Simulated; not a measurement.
# Gd4Sn2S10, r2SCAN: a self-consistent calculation at fixed positions

Program: an electronic-structure code (development build), plane waves with its own PAW datasets. The cell matches entry 2104055 of the Crystallography Open Database, at 1.041 times its volume per atom.

## Input

Lengths are in Å, energies in eV and positions fractional. Keys for the starting density, mixing and convergence are left out.

```yaml
crystal:
  lattice:
    - [7.838321, 0.0, 0.0]
    - [0.0, 11.443766, 0.0]
    - [0.0, 0.0, 3.87375]
  atoms:
    - { symbol: Gd, position: [0.46231, 0.17255, 0.5] }
    - { symbol: Gd, position: [0.53769, 0.82745, 0.5] }
    - { symbol: Gd, position: [0.96231, 0.32745, 0.5] }
    - { symbol: Gd, position: [0.03769, 0.67255, 0.5] }
    - { symbol: Sn, position: [0.0, 0.0, 0.0] }
    - { symbol: Sn, position: [0.5, 0.5, 0.0] }
    - { symbol: S, position: [0.827, 0.09066, 0.5] }
    - { symbol: S, position: [0.173, 0.90934, 0.5] }
    - { symbol: S, position: [0.327, 0.40934, 0.5] }
    - { symbol: S, position: [0.673, 0.59066, 0.5] }
    - { symbol: S, position: [0.1701, 0.19536, 0.0] }
    - { symbol: S, position: [0.8299, 0.80464, 0.0] }
    - { symbol: S, position: [0.6701, 0.30464, 0.0] }
    - { symbol: S, position: [0.3299, 0.69536, 0.0] }
    - { symbol: S, position: [0.5, 0.0, 0.0] }
    - { symbol: S, position: [0.0, 0.5, 0.0] }
kpoints:
  mp_grid: { grid: [3, 2, 5], shift: [0.5, 0.5, 0.0] }
magnetization:
  spin_polarized: false
scf:
  occupations: { method: fermi_dirac, width: 0.1157 }
  lower_state_search: standard
hamiltonian:
  pseudopotentials: { kind: paw }
  xc: r2scan
basis:
  ecutwfc: 500
```

## Result

- Free energy: -58513.2142 eV per cell, -3657.0759 eV per atom (its zero depends on the PAW datasets)
- Energy extrapolated to zero smearing: -58512.6738 eV per cell
- Valence electrons: 160
- k-points at the start of the run: 6
- Spin: not polarised

Electrons near each atom are the smooth valence density's integral over a sphere (radii in Å: Gd 1.40, Sn 1.40, S 1.32). The spheres may overlap, only waves up to 11 Å⁻¹ are summed, and the values aren't ionic charges.

| Atom | Electrons |
|---|---|
| Gd 1 | 15.71 |
| Gd 2 | 15.71 |
| Gd 3 | 15.71 |
| Gd 4 | 15.71 |
| Sn 5 | 12.16 |
| Sn 6 | 12.16 |
| S 7 | 5.34 |
| S 8 | 5.34 |
| S 9 | 5.34 |
| S 10 | 5.34 |
| S 11 | 5.35 |
| S 12 | 5.35 |
| S 13 | 5.35 |
| S 14 | 5.35 |
| S 15 | 5.37 |
| S 16 | 5.37 |

Long-wave Fourier components of the smooth valence density, as its integral over the cell times exp(-iG·r), in electrons:

| h k l | d, Å | Re | Im |
|---|---|---|---|
| 1 1 0 | 6.467 | -3.10 | 0.00 |
| 1 -1 0 | 6.467 | -3.10 | 0.00 |
| 0 2 0 | 5.722 | -7.68 | 0.00 |
| 1 2 0 | 4.622 | -6.50 | 0.00 |
| 1 -2 0 | 4.622 | 6.50 | 0.00 |
| 2 0 0 | 3.919 | 55.5 | 0.00 |
| 0 0 1 | 3.874 | -23.3 | 0.00 |
| 2 1 0 | 3.708 | 14.6 | 0.00 |
| 2 -1 0 | 3.708 | -14.6 | 0.00 |
| 1 3 0 | 3.430 | 49.9 | 0.00 |
| 1 -3 0 | 3.430 | 49.9 | 0.00 |
| 1 1 1 | 3.323 | 28.9 | 0.00 |
| 1 1 -1 | 3.323 | 28.9 | 0.00 |
| 1 -1 1 | 3.323 | 28.9 | 0.00 |

This state isn't known to be the ground state.
